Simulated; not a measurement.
# Si4V4, PBE: a self-consistent calculation at fixed positions

Program: an electronic-structure code (development build), plane waves with its own PAW datasets. The cell is a known structure type with other elements put in, then strained and with its atoms displaced. It was generated, and needn't be a real material.

## Input

Lengths are in Å, energies in eV and positions fractional. Keys for the starting density, mixing and convergence are left out.

```yaml
crystal:
  lattice:
    - [7.098695, 0.00321, -0.009186]
    - [0.001579, 3.499721, -0.000576]
    - [-0.006674, -0.000851, 5.154686]
  atoms:
    - { symbol: Si, position: [0.013481, 0.351147, 0.659005] }
    - { symbol: Si, position: [0.470333, 0.783921, 0.127941] }
    - { symbol: Si, position: [0.547817, 0.210959, 0.900877] }
    - { symbol: Si, position: [0.960172, 0.777661, 0.353874] }
    - { symbol: V, position: [0.198173, 0.259921, 0.051616] }
    - { symbol: V, position: [0.31323, 0.858016, 0.6186] }
    - { symbol: V, position: [0.67666, 0.194896, 0.409902] }
    - { symbol: V, position: [0.836551, 0.815033, 0.854864] }
kpoints:
  mp_grid: { grid: [3, 5, 4], shift: [0.0, 0.5, 0.0] }
magnetization:
  spin_polarized: false
scf:
  occupations: { method: fermi_dirac }
  lower_state_search: "off"
hamiltonian:
  pseudopotentials: { kind: paw }
  xc: pbe
basis:
  ecutwfc: 420
```

## Result

- Free energy: -14191.4165 eV per cell, -1773.9271 eV per atom (its zero depends on the PAW datasets)
- Energy extrapolated to zero smearing: -14191.2626 eV per cell
- Valence electrons: 68
- k-points at the start of the run: 31
- Spin: not polarised

Electrons near each atom are the smooth valence density's integral over a sphere (radii in Å: Si 1.40, V 1.40). The spheres may overlap, only waves up to 11 Å⁻¹ are summed, and the values aren't ionic charges.

| Atom | Electrons |
|---|---|
| Si 1 | 3.90 |
| Si 2 | 3.92 |
| Si 3 | 3.99 |
| Si 4 | 3.57 |
| V 5 | 12.06 |
| V 6 | 11.92 |
| V 7 | 12.04 |
| V 8 | 12.23 |

Long-wave Fourier components of the smooth valence density, as its integral over the cell times exp(-iG·r), in electrons:

| h k l | d, Å | Re | Im |
|---|---|---|---|
| 1 0 0 | 7.099 | 0.16 | -0.52 |
| 0 0 1 | 5.155 | 0.75 | 6.57 |
| 1 0 -1 | 4.176 | 6.33 | -8.00 |
| 1 0 1 | 4.166 | 8.76 | -1.24 |
| 2 0 0 | 3.549 | -18.0 | 2.04 |
| 0 1 0 | 3.500 | 12.3 | -1.99 |
| 1 1 0 | 3.140 | -4.33 | 3.81 |
| 1 -1 0 | 3.138 | -1.67 | -1.25 |
| 2 0 -1 | 2.927 | 13.7 | 2.77 |
| 2 0 1 | 2.920 | -13.3 | -1.67 |
| 0 1 -1 | 2.896 | 10.1 | -5.63 |
| 0 1 1 | 2.895 | -18.1 | 2.42 |
| 1 1 -1 | 2.683 | -18.5 | 4.02 |
| 1 -1 -1 | 2.681 | 19.9 | 2.16 |

This state isn't known to be the ground state.
